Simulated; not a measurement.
# Sb12Ru3, r2SCAN: a self-consistent calculation at fixed positions

Program: an electronic-structure code (development build), plane waves with its own PAW datasets. The cell is a known structure type with other elements put in, at an estimated volume. It was generated, and needn't be a real material.

## Input

Lengths are in Å, energies in eV and positions fractional. Keys for the starting density, mixing and convergence are left out.

```yaml
crystal:
  lattice:
    - [8.641302, 0.0, 0.0]
    - [-2.953431, 7.661958, 0.0]
    - [-0.033087, -1.06863, 5.309901]
  atoms:
    - { symbol: Sb, position: [0.1249, 0.2961, 0.7952] }
    - { symbol: Sb, position: [0.8751, 0.7039, 0.2048] }
    - { symbol: Sb, position: [0.7685, 0.8321, 0.6086] }
    - { symbol: Sb, position: [0.2315, 0.1679, 0.3914] }
    - { symbol: Ru, position: [0.3286, 0.62065, 0.05828] }
    - { symbol: Ru, position: [0.6714, 0.37935, 0.94172] }
    - { symbol: Sb, position: [0.5489, 0.5729, 0.7271] }
    - { symbol: Sb, position: [0.4511, 0.4271, 0.2729] }
    - { symbol: Ru, position: [0.0, 0.0, 0.0] }
    - { symbol: Sb, position: [0.563, 0.9144, 0.3405] }
    - { symbol: Sb, position: [0.437, 0.0856, 0.6595] }
    - { symbol: Sb, position: [0.099, 0.6317, 0.4021] }
    - { symbol: Sb, position: [0.901, 0.3683, 0.5979] }
    - { symbol: Sb, position: [0.2148, 0.8378, 0.822] }
    - { symbol: Sb, position: [0.7852, 0.1622, 0.178] }
kpoints:
  mp_grid: { grid: [3, 3, 4], shift: [0.5, 0.0, 0.0] }
magnetization:
  spin_polarized: false
scf:
  occupations: { method: fermi_dirac }
  lower_state_search: "off"
hamiltonian:
  pseudopotentials: { kind: paw }
  xc: r2scan
basis:
  ecutwfc: 500
```

## Result

- Free energy: -95656.2297 eV per cell, -6377.0820 eV per atom (its zero depends on the PAW datasets)
- Energy extrapolated to zero smearing: -95656.2270 eV per cell
- Valence electrons: 228
- k-points at the start of the run: 19
- Spin: not polarised

Electrons near each atom are the smooth valence density's integral over a sphere (radii in Å: Sb 1.40, Ru 1.40). The spheres may overlap, only waves up to 11 Å⁻¹ are summed, and the values aren't ionic charges.

| Atom | Electrons |
|---|---|
| Sb 1 | 13.42 |
| Sb 2 | 13.42 |
| Sb 3 | 13.50 |
| Sb 4 | 13.50 |
| Ru 5 | 15.18 |
| Ru 6 | 15.18 |
| Sb 7 | 13.50 |
| Sb 8 | 13.50 |
| Ru 9 | 15.17 |
| Sb 10 | 13.48 |
| Sb 11 | 13.48 |
| Sb 12 | 13.49 |
| Sb 13 | 13.49 |
| Sb 14 | 13.40 |
| Sb 15 | 13.40 |

Long-wave Fourier components of the smooth valence density, as its integral over the cell times exp(-iG·r), in electrons:

| h k l | d, Å | Re | Im |
|---|---|---|---|
| 1 0 0 | 8.039 | 0.23 | 0.00 |
| 0 1 0 | 7.511 | -6.27 | 0.00 |
| 1 -1 0 | 6.893 | 9.51 | 0.00 |
| 0 0 1 | 5.310 | 0.71 | 0.00 |
| 0 1 -1 | 4.806 | -12.0 | 0.00 |
| 1 1 0 | 4.696 | 11.3 | 0.00 |
| 1 0 -1 | 4.598 | -0.76 | 0.00 |
| 1 -1 1 | 4.460 | 16.0 | 0.00 |
| 1 0 1 | 4.280 | 11.4 | 0.00 |
| 2 -1 0 | 4.252 | -4.13 | 0.00 |
| 2 0 0 | 4.019 | -1.98 | 0.00 |
| 1 -2 0 | 4.014 | -1.38 | 0.00 |
| 1 -1 -1 | 3.992 | 0.71 | 0.00 |
| 0 1 1 | 3.981 | 1.81 | 0.00 |

This state isn't known to be the ground state.
